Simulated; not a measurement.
# Au8K8Te8B, a composed functional: a self-consistent calculation at fixed positions

Program: an electronic-structure code (development build), plane waves with its own PAW datasets. The cell is a crystal's, with a point defect. It was generated, and needn't be a real material.

## Input

Lengths are in Å, energies in eV and positions fractional. Keys for the starting density, mixing and convergence are left out.

```yaml
crystal:
  lattice:
    - [4.627271, 8.038411, 0.006289]
    - [-4.613762, 8.030612, -0.02986]
    - [0.037908, -0.014271, 9.731401]
  atoms:
    - { symbol: Au, position: [0.157398, 0.187352, 0.255839] }
    - { symbol: Au, position: [0.178232, 0.656501, 0.229689] }
    - { symbol: Au, position: [0.663838, 0.144144, 0.223529] }
    - { symbol: Au, position: [0.67157, 0.666727, 0.24426] }
    - { symbol: Au, position: [0.354405, 0.312953, 0.779286] }
    - { symbol: Au, position: [0.368684, 0.81345, 0.74527] }
    - { symbol: Au, position: [0.830726, 0.307805, 0.742934] }
    - { symbol: Au, position: [0.83329, 0.840321, 0.745012] }
    - { symbol: K, position: [0.006703, 0.990396, 0.00346] }
    - { symbol: K, position: [0.036124, 0.452049, 0.986005] }
    - { symbol: K, position: [0.524297, 0.967507, 0.010984] }
    - { symbol: K, position: [0.500055, 0.481204, 0.046663] }
    - { symbol: K, position: [0.007796, 0.985446, 0.49645] }
    - { symbol: K, position: [0.005791, 0.474751, 0.477696] }
    - { symbol: K, position: [0.500491, 0.020774, 0.495394] }
    - { symbol: K, position: [0.481511, 0.509198, 0.503042] }
    - { symbol: Te, position: [0.185804, 0.170846, 0.756005] }
    - { symbol: Te, position: [0.170208, 0.676416, 0.741905] }
    - { symbol: Te, position: [0.663482, 0.197044, 0.732823] }
    - { symbol: Te, position: [0.657252, 0.660691, 0.762349] }
    - { symbol: Te, position: [0.312428, 0.333876, 0.270246] }
    - { symbol: Te, position: [0.324145, 0.843921, 0.278438] }
    - { symbol: Te, position: [0.82488, 0.34668, 0.275466] }
    - { symbol: Te, position: [0.820123, 0.822936, 0.271857] }
    - { symbol: B, position: [0.687716, 0.683153, 0.496964] }
kpoints:
  mp_grid: { grid: [3, 3, 2], shift: [0.0, 0.5, 0.5] }
magnetization:
  spin_polarized: false
scf:
  occupations: { method: fermi_dirac }
  lower_state_search: "off"
hamiltonian:
  pseudopotentials: { kind: paw }
  xc:
    exchange: { pbe: { weight: 1.0, kappa: 0.673, mu: 0.1144 } }
    correlation: { pbe: { weight: 1.0, beta: 0.0456 } }
basis:
  ecutwfc: 420
```

## Result

- Free energy: -171322.7961 eV per cell, -6852.9118 eV per atom (its zero depends on the PAW datasets)
- Energy extrapolated to zero smearing: -171322.6914 eV per cell
- Valence electrons: 355
- k-points at the start of the run: 9
- Spin: not polarised

Electrons near each atom are the smooth valence density's integral over a sphere (radii in Å: Au 1.40, K 1.40, Te 1.40, B 1.15). The spheres may overlap, only waves up to 11 Å⁻¹ are summed, and the values aren't ionic charges.

| Atom | Electrons |
|---|---|
| Au 1 | 18.02 |
| Au 2 | 17.86 |
| Au 3 | 17.83 |
| Au 4 | 18.04 |
| Au 5 | 17.98 |
| Au 6 | 18.05 |
| Au 7 | 18.09 |
| Au 8 | 17.79 |
| K 9 | 7.82 |
| K 10 | 7.85 |
| K 11 | 7.85 |
| K 12 | 7.86 |
| K 13 | 7.84 |
| K 14 | 7.93 |
| K 15 | 7.89 |
| K 16 | 7.87 |
| Te 17 | 14.21 |
| Te 18 | 14.14 |
| Te 19 | 14.49 |
| Te 20 | 14.31 |
| Te 21 | 14.32 |
| Te 22 | 14.15 |
| Te 23 | 14.20 |
| Te 24 | 14.26 |
| B 25 | 2.21 |

Long-wave Fourier components of the smooth valence density, as the integral over the cell of the density times exp(-iG·r), in electrons:

| h k l | d, Å | Re | Im |
|---|---|---|---|
| 0 0 1 | 9.731 | -6.17 | -3.33 |
| 1 1 0 | 8.034 | -5.23 | -1.45 |
| 1 0 0 | 8.017 | -8.63 | 1.86 |
| 0 1 0 | 8.005 | -2.14 | -2.29 |
| 0 1 -1 | 6.207 | -3.14 | -8.14 |
| 1 1 -1 | 6.205 | -0.63 | -3.79 |
| 1 0 1 | 6.204 | -4.35 | -9.60 |
| 1 1 1 | 6.187 | -0.89 | 17.3 |
| 1 0 -1 | 6.171 | 0.16 | 2.71 |
| 0 1 1 | 6.157 | 2.21 | 0.37 |
| 0 0 2 | 4.866 | -166 | 5.86 |
| 2 1 0 | 4.638 | 2.88 | 3.38 |
| 1 2 0 | 4.631 | 1.76 | 9.05 |
| 1 -1 0 | 4.620 | 4.12 | 10.1 |

This state isn't known to be the ground state.
